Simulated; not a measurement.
# Mg4Pt2Si2, PBE: a self-consistent calculation at fixed positions

Program: an electronic-structure code (development build), plane waves with its own PAW datasets. The cell is disordered. It was generated, and needn't be a real material.

## Input

Lengths are in Å, energies in eV and positions fractional. Keys for the starting density, mixing and convergence are left out.

```yaml
crystal:
  lattice:
    - [5.307792, 0.121714, 0.361215]
    - [-0.385355, 5.387837, -0.745168]
    - [-0.830884, -0.669268, 5.322934]
  atoms:
    - { symbol: Mg, position: [0.44981, 0.897398, 0.146434] }
    - { symbol: Mg, position: [0.234508, 0.344353, 0.103012] }
    - { symbol: Mg, position: [0.898042, 0.913557, 0.913006] }
    - { symbol: Mg, position: [0.743454, 0.478963, 0.14805] }
    - { symbol: Pt, position: [0.471482, 0.077313, 0.67554] }
    - { symbol: Pt, position: [0.211755, 0.622103, 0.597694] }
    - { symbol: Si, position: [0.943919, 0.919707, 0.398629] }
    - { symbol: Si, position: [0.906744, 0.304929, 0.709034] }
kpoints:
  mp_grid: { grid: [4, 4, 4], shift: [0.5, 0.0, 0.0] }
magnetization:
  spin_polarized: false
scf:
  occupations: { method: fermi_dirac, width: 0.0742 }
  lower_state_search: "off"
hamiltonian:
  pseudopotentials: { kind: paw }
  xc: pbe
basis:
  ecutwfc: 420
```

## Result

- Free energy: -34013.3421 eV per cell, -4251.6678 eV per atom (its zero depends on the PAW datasets)
- Energy extrapolated to zero smearing: -34013.3087 eV per cell
- Valence electrons: 84
- k-points at the start of the run: 32
- Spin: not polarised

Electrons near each atom are the smooth valence density's integral over a sphere (radii in Å: Mg 1.40, Pt 1.40, Si 1.40). The spheres may overlap, only waves up to 11 Å⁻¹ are summed, and the values aren't ionic charges.

| Atom | Electrons |
|---|---|
| Mg 1 | 9.00 |
| Mg 2 | 9.12 |
| Mg 3 | 9.14 |
| Mg 4 | 9.06 |
| Pt 5 | 16.89 |
| Pt 6 | 16.90 |
| Si 7 | 3.33 |
| Si 8 | 3.47 |

Long-wave Fourier components of the smooth valence density, as the integral over the cell of the density times exp(-iG·r), in electrons:

| h k l | d, Å | Re | Im |
|---|---|---|---|
| 1 0 0 | 5.283 | -7.40 | -12.5 |
| 0 1 0 | 5.269 | 4.84 | 3.56 |
| 0 0 1 | 5.234 | 2.63 | 8.77 |
| 0 1 -1 | 4.292 | 3.18 | -15.9 |
| 1 0 -1 | 3.933 | -3.30 | 12.2 |
| 1 -1 0 | 3.893 | -15.4 | 0.29 |
| 1 1 0 | 3.587 | -11.2 | 11.2 |
| 1 0 1 | 3.535 | 8.50 | 11.0 |
| 1 1 -1 | 3.365 | 14.2 | -10.9 |
| 0 1 1 | 3.319 | 1.76 | 6.20 |
| 1 -1 1 | 3.298 | 18.1 | -9.97 |
| 1 -1 -1 | 2.974 | 16.0 | 7.75 |
| 1 1 1 | 2.671 | -21.7 | -6.27 |
| 2 0 0 | 2.641 | -4.38 | 8.34 |

This state isn't known to be the ground state.
